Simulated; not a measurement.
# Rb2Au2Se2, PBE: a self-consistent calculation at fixed positions

Program: an electronic-structure code (development build), plane waves with its own PAW datasets. The cell is disordered. It was generated, and needn't be a real material.

## Input

Lengths are in Å, energies in eV and positions fractional. Keys for the starting density, mixing and convergence are left out.

```yaml
crystal:
  lattice:
    - [5.342304, -0.198158, 0.749752]
    - [0.427704, 6.83457, 0.603515]
    - [0.616101, 0.223521, 5.59324]
  atoms:
    - { symbol: Rb, position: [0.975512, 0.720913, 0.856415] }
    - { symbol: Rb, position: [0.302042, 0.292035, 0.211817] }
    - { symbol: Au, position: [0.547196, 0.504287, 0.618873] }
    - { symbol: Au, position: [0.379616, 0.795478, 0.217859] }
    - { symbol: Se, position: [0.888058, 0.19734, 0.893497] }
    - { symbol: Se, position: [0.435024, 0.054394, 0.719391] }
kpoints:
  mp_grid: { grid: [4, 3, 4], shift: [0.0, 0.5, 0.5] }
magnetization:
  spin_polarized: false
scf:
  occupations: { method: fermi_dirac }
  lower_state_search: "off"
hamiltonian:
  pseudopotentials: { kind: paw }
  xc: pbe
basis:
  ecutwfc: 420
```

## Result

- Free energy: -43771.8578 eV per cell, -7295.3096 eV per atom (its zero depends on the PAW datasets)
- Energy extrapolated to zero smearing: -43771.8095 eV per cell
- Valence electrons: 88
- k-points at the start of the run: 24
- Spin: not polarised

Electrons near each atom are the smooth valence density's integral over a sphere (radii in Å: Rb 1.40, Au 1.40, Se 1.40). The spheres may overlap, only waves up to 11 Å⁻¹ are summed, and the values aren't ionic charges.

| Atom | Electrons |
|---|---|
| Rb 1 | 7.48 |
| Rb 2 | 7.48 |
| Au 3 | 17.63 |
| Au 4 | 17.65 |
| Se 5 | 14.74 |
| Se 6 | 14.68 |

Long-wave Fourier components of the smooth valence density, as the integral over the cell of the density times exp(-iG·r), in electrons:

| h k l | d, Å | Re | Im |
|---|---|---|---|
| 0 1 0 | 6.813 | 2.99 | -1.74 |
| 0 0 1 | 5.415 | 5.44 | 16.3 |
| 1 0 0 | 5.234 | -24.8 | -8.12 |
| 0 1 1 | 4.532 | 27.8 | -3.03 |
| 1 0 1 | 4.322 | 2.32 | 3.51 |
| 1 1 0 | 4.160 | 12.2 | -16.6 |
| 1 -1 0 | 4.141 | -7.03 | 0.78 |
| 0 1 -1 | 3.997 | -3.92 | -5.09 |
| 1 1 1 | 3.839 | -5.37 | -0.02 |
| 1 -1 1 | 3.486 | 1.29 | 14.7 |
| 0 2 0 | 3.406 | -6.85 | -7.57 |
| 1 0 -1 | 3.377 | 35.1 | 0.54 |
| 1 -1 -1 | 3.123 | -23.7 | 6.96 |
| 0 2 1 | 3.066 | -1.51 | 18.8 |

This state isn't known to be the ground state.
